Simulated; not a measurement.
# GeLiBr, r2SCAN: a self-consistent calculation at fixed positions

Program: an electronic-structure code (development build), plane waves with its own PAW datasets. The cell is a known structure type with other elements put in, then strained and with its atoms displaced. It was generated, and needn't be a real material.

## Input

Lengths are in Å, energies in eV and positions fractional. Keys for the starting density, mixing and convergence are left out.

```yaml
crystal:
  lattice:
    - [-0.04607, 3.347384, 3.510751]
    - [3.251372, -0.082456, 3.547137]
    - [3.27893, 3.411328, -0.110014]
  atoms:
    - { symbol: Ge, position: [0.493084, 0.534889, 0.527766] }
    - { symbol: Li, position: [0.721081, 0.764894, 0.774975] }
    - { symbol: Br, position: [0.24231, 0.188103, 0.252098] }
kpoints:
  mp_grid: { grid: [5, 5, 5], shift: [0.0, 0.0, 0.0] }
magnetization:
  spin_polarized: false
scf:
  occupations: { method: tetrahedron }
  lower_state_search: "off"
hamiltonian:
  pseudopotentials: { kind: paw }
  xc: r2scan
basis:
  ecutwfc: 500
```

## Result

- Free energy: -7300.3332 eV per cell, -2433.4444 eV per atom (its zero depends on the PAW datasets)
- Valence electrons: 24
- k-points at the start of the run: 63
- Spin: not polarised

Electrons near each atom are the smooth valence density's integral over a sphere (radii in Å: Ge 1.40, Li 1.40, Br 1.40). The spheres may overlap, only waves up to 11 Å⁻¹ are summed, and the values aren't ionic charges.

| Atom | Electrons |
|---|---|
| Ge 1 | 12.62 |
| Li 2 | 2.41 |
| Br 3 | 6.02 |

Long-wave Fourier components of the smooth valence density, as its integral over the cell times exp(-iG·r), in electrons:

| h k l | d, Å | Re | Im |
|---|---|---|---|
| 0 0 1 | 4.027 | -10.7 | -0.32 |
| 0 1 0 | 3.986 | -9.08 | 0.54 |
| 1 0 0 | 3.936 | -11.2 | -2.65 |
| 1 1 1 | 3.865 | -11.9 | 5.37 |
| 1 1 0 | 3.581 | 5.08 | -3.69 |
| 1 0 1 | 3.418 | 4.84 | -1.55 |
| 0 1 1 | 3.288 | 4.45 | -4.71 |
| 0 1 -1 | 2.526 | 12.2 | 0.52 |
| 1 0 -1 | 2.448 | 11.6 | 2.51 |
| 2 1 1 | 2.422 | 11.0 | -1.52 |
| 1 2 1 | 2.396 | 9.64 | -3.47 |
| 1 -1 0 | 2.377 | 11.2 | 2.05 |
| 1 1 2 | 2.362 | 10.0 | -3.80 |
| 1 1 -1 | 2.170 | -7.73 | 0.53 |

This state isn't known to be the ground state.
